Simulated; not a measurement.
# Zn2Pb2Hf2, a composed functional: a self-consistent calculation at fixed positions

Program: an electronic-structure code (development build), plane waves with its own PAW datasets. The cell is a known structure type with other elements put in, at an estimated volume. It was generated, and needn't be a real material.

## Input

Lengths are in Å, energies in eV and positions fractional. Keys for the starting density, mixing and convergence are left out.

```yaml
crystal:
  lattice:
    - [4.492566, 0.0, 0.0]
    - [-2.246283, 3.890678, 0.0]
    - [0.0, 0.0, 9.097422]
  atoms:
    - { symbol: Zn, position: [0.3333, 0.6667, 0.75] }
    - { symbol: Zn, position: [0.6666, 0.3333, 0.25] }
    - { symbol: Pb, position: [0.3333, 0.6667, 0.25] }
    - { symbol: Pb, position: [0.6666, 0.3333, 0.75] }
    - { symbol: Hf, position: [0.0, 0.0, 0.0] }
    - { symbol: Hf, position: [0.0, 0.0, 0.5] }
kpoints:
  mp_grid: { grid: [3, 3, 1], shift: [0, 0, 0] }
magnetization:
  spin_polarized: false
scf:
  occupations: { method: fermi_dirac }
hamiltonian:
  pseudopotentials: { kind: paw }
  xc: { exchange: pbesol, correlation: pbesol, exx: { coeff: 0.308 } }
basis:
  ecutwfc: 420
```

## Result

The hybrid ran on the mesh above. Its free energy and density were then corrected to a 5×5×2 mesh, by adding the change that a PBEsol run showed between the two meshes.

- Free energy: -61475.1031 eV per cell, -10245.8505 eV per atom (its zero depends on the PAW datasets)
- Valence electrons: 104
- k-points at the start of the run: 4
- Spin: not polarised

Electrons near each atom are the smooth valence density's integral over a sphere (radii in Å: Zn 1.40, Pb 1.40, Hf 1.40). The spheres may overlap, only waves up to 11 Å⁻¹ are summed, and the values aren't ionic charges.

| Atom | Electrons |
|---|---|
| Zn 1 | 11.30 |
| Zn 2 | 11.30 |
| Pb 3 | 12.19 |
| Pb 4 | 12.19 |
| Hf 5 | 23.42 |
| Hf 6 | 23.42 |

Long-wave Fourier components of the smooth valence density, as its integral over the cell times exp(-iG·r), in electrons:

| h k l | d, Å | Re | Im |
|---|---|---|---|
| 0 0 2 | 4.549 | 1.43 | 0.00 |
| 0 1 0 | 3.891 | 20.7 | 0.00 |
| 1 0 0 | 3.891 | 20.6 | -0.01 |
| 1 -1 0 | 3.891 | 20.6 | -0.01 |
| 0 1 1 | 3.577 | -0.70 | 0.00 |
| 0 1 -1 | 3.577 | 0.70 | 0.00 |
| 1 0 1 | 3.577 | 0.69 | 0.00 |
| 1 0 -1 | 3.577 | -0.69 | 0.00 |
| 1 -1 1 | 3.577 | -0.69 | 0.00 |
| 1 -1 -1 | 3.577 | 0.69 | 0.00 |
| 0 1 2 | 2.957 | 49.7 | 0.00 |
| 0 1 -2 | 2.957 | 49.7 | 0.00 |
| 1 0 2 | 2.957 | 49.7 | 0.00 |
| 1 0 -2 | 2.957 | 49.7 | 0.00 |

This state isn't known to be the ground state.
